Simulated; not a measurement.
# Au4Ho2Ge4, r2SCAN +U: a self-consistent calculation at fixed positions

Program: an electronic-structure code (development build), plane waves with its own PAW datasets. The cell is a known structure type with other elements put in, at an estimated volume. It was generated, and needn't be a real material.

## Input

Lengths are in Å, energies in eV and positions fractional. Keys for the starting density, mixing and convergence are left out.

```yaml
crystal:
  lattice:
    - [4.29853425, 4.29853425, 0.0]
    - [6.44780188, 2.14926762, -5.15034056]
    - [2.14926762, 6.44780188, -5.15034056]
  atoms:
    - { symbol: Au, position: [0.25, 0.0, 0.5] }
    - { symbol: Au, position: [0.75, 0.5, 0.0] }
    - { symbol: Au, position: [0.25, 0.5, 0.0] }
    - { symbol: Au, position: [0.75, 0.0, 0.5] }
    - { symbol: Ho, position: [0.0, 0.0, 0.0] }
    - { symbol: Ho, position: [0.5, 0.5, 0.5] }
    - { symbol: Ge, position: [0.28, 0.11, 0.11] }
    - { symbol: Ge, position: [0.78, 0.61, 0.61] }
    - { symbol: Ge, position: [0.22, 0.39, 0.39] }
    - { symbol: Ge, position: [0.72, 0.89, 0.89] }
kpoints:
  mp_grid: { grid: [5, 4, 4], shift: [0.5, 0.5, 0.5] }
magnetization:
  spin_polarized: true
scf:
  occupations: { method: fermi_dirac }
hamiltonian:
  pseudopotentials: { kind: paw }
  xc: r2scan
  hubbard:
    projectors: all-electron-ortho-atomic
    sites: [{ species: Ho, l: f, u_eff: 2.51 }]
basis:
  ecutwfc: 500
```

## Result

- Free energy: -92533.8808 eV per cell, -9253.3881 eV per atom (its zero depends on the PAW datasets)
- Energy extrapolated to zero smearing: -92533.7924 eV per cell
- Valence electrons: 174
- k-points at the start of the run: 26
- Spin: collinear
- Total spin moment of the cell: about 7.4 μB

Electrons near each atom are the smooth valence density's integral over a sphere (radii in Å: Au 1.40, Ho 1.40, Ge 1.40). The spheres may overlap, only waves up to 11 Å⁻¹ are summed, and the values aren't ionic charges. The spin moments are the program's own, from other spheres that don't overlap.

| Atom | Electrons | Spin moment, μB |
|---|---|---|
| Au 1 | 18.08 | 0.00 |
| Au 2 | 18.08 | 0.00 |
| Au 3 | 18.08 | 0.00 |
| Au 4 | 18.08 | 0.00 |
| Ho 5 | 18.72 | 3.72 |
| Ho 6 | 18.72 | 3.72 |
| Ge 7 | 13.35 | -0.01 |
| Ge 8 | 13.35 | -0.01 |
| Ge 9 | 13.35 | -0.01 |
| Ge 10 | 13.35 | -0.01 |

Long-wave Fourier components of the smooth valence density, as its integral over the cell times exp(-iG·r), in electrons:

| h k l | d, Å | Re | Im |
|---|---|---|---|
| 0 1 1 | 5.150 | -19.8 | 0.00 |
| 1 0 1 | 3.967 | -2.69 | 0.00 |
| 1 1 0 | 3.967 | -2.69 | 0.00 |
| 1 1 2 | 3.967 | -2.69 | 0.00 |
| 1 2 1 | 3.967 | -2.69 | 0.00 |
| 0 1 -1 | 3.039 | 18.5 | 0.00 |
| 2 2 2 | 3.039 | 18.5 | 0.00 |
| 1 0 -1 | 2.683 | 42.1 | 0.00 |
| 1 2 3 | 2.683 | 42.1 | 0.00 |
| 1 3 2 | 2.683 | 42.1 | 0.00 |
| 1 -1 0 | 2.683 | 42.1 | 0.00 |
| 0 2 0 | 2.618 | 72.0 | 0.00 |
| 0 0 2 | 2.618 | 72.0 | 0.00 |
| 2 1 1 | 2.618 | 72.0 | 0.00 |

This state isn't known to be the ground state. An open f shell has many self-consistent states, and a run often ends in a higher one.
